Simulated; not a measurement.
# MnV, a composed functional: a self-consistent calculation at fixed positions

Program: an electronic-structure code (development build), plane waves with its own PAW datasets. The cell matches entry 1522977 of the Crystallography Open Database, at 1.030 times its volume per atom.

## Input

Lengths are in Å, energies in eV and positions fractional. Keys for the starting density, mixing and convergence are left out.

```yaml
crystal:
  lattice:
    - [2.929103, 0.0, 0.0]
    - [0.0, 2.929103, 0.0]
    - [0.0, 0.0, 2.929103]
  atoms:
    - { symbol: Mn, position: [0.0, 0.0, 0.0], spin: 4.5 }
    - { symbol: V, position: [0.5, 0.5, 0.5], spin: 2.0 }
kpoints:
  mp_grid: { grid: [6, 6, 6], shift: [0, 0, 0] }
magnetization:
  spin_polarized: true
scf:
  occupations: { method: fermi_dirac }
hamiltonian:
  pseudopotentials: { kind: paw }
  xc: { preset: r2scan0, exx: 0.376 }
basis:
  ecutwfc: 500
```

## Result

- Free energy: -6816.5116 eV per cell, -3408.2558 eV per atom (its zero depends on the PAW datasets)
- Energy extrapolated to zero smearing: -6816.5107 eV per cell
- Valence electrons: 28
- k-points at the start of the run: 20
- Spin: collinear
- Total spin moment of the cell: about 0.0 μB

Electrons near each atom are the smooth valence density's integral over a sphere (radii in Å: Mn 1.40, V 1.40). The spheres may overlap, only waves up to 11 Å⁻¹ are summed, and the values aren't ionic charges. The spin moments are the program's own, from other spheres that don't overlap.

| Atom | Electrons | Spin moment, μB |
|---|---|---|
| Mn 1 | 14.84 | 3.62 |
| V 2 | 12.65 | -2.73 |

Long-wave Fourier components of the smooth valence density, as its integral over the cell times exp(-iG·r), in electrons:

| h k l | d, Å | Re | Im |
|---|---|---|---|
| 0 0 1 | 2.929 | 2.00 | 0.00 |
| 0 1 0 | 2.929 | 2.00 | 0.00 |
| 1 0 0 | 2.929 | 2.00 | 0.00 |
| 0 1 1 | 2.071 | 13.7 | 0.00 |
| 0 1 -1 | 2.071 | 13.7 | 0.00 |
| 1 0 1 | 2.071 | 13.7 | 0.00 |
| 1 0 -1 | 2.071 | 13.7 | 0.00 |
| 1 1 0 | 2.071 | 13.7 | 0.00 |
| 1 -1 0 | 2.071 | 13.7 | 0.00 |
| 1 1 1 | 1.691 | 1.59 | 0.00 |
| 1 1 -1 | 1.691 | 1.59 | 0.00 |
| 1 -1 1 | 1.691 | 1.59 | 0.00 |
| 1 -1 -1 | 1.691 | 1.59 | 0.00 |
| 0 0 2 | 1.465 | 8.58 | 0.00 |

This state isn't known to be the ground state.
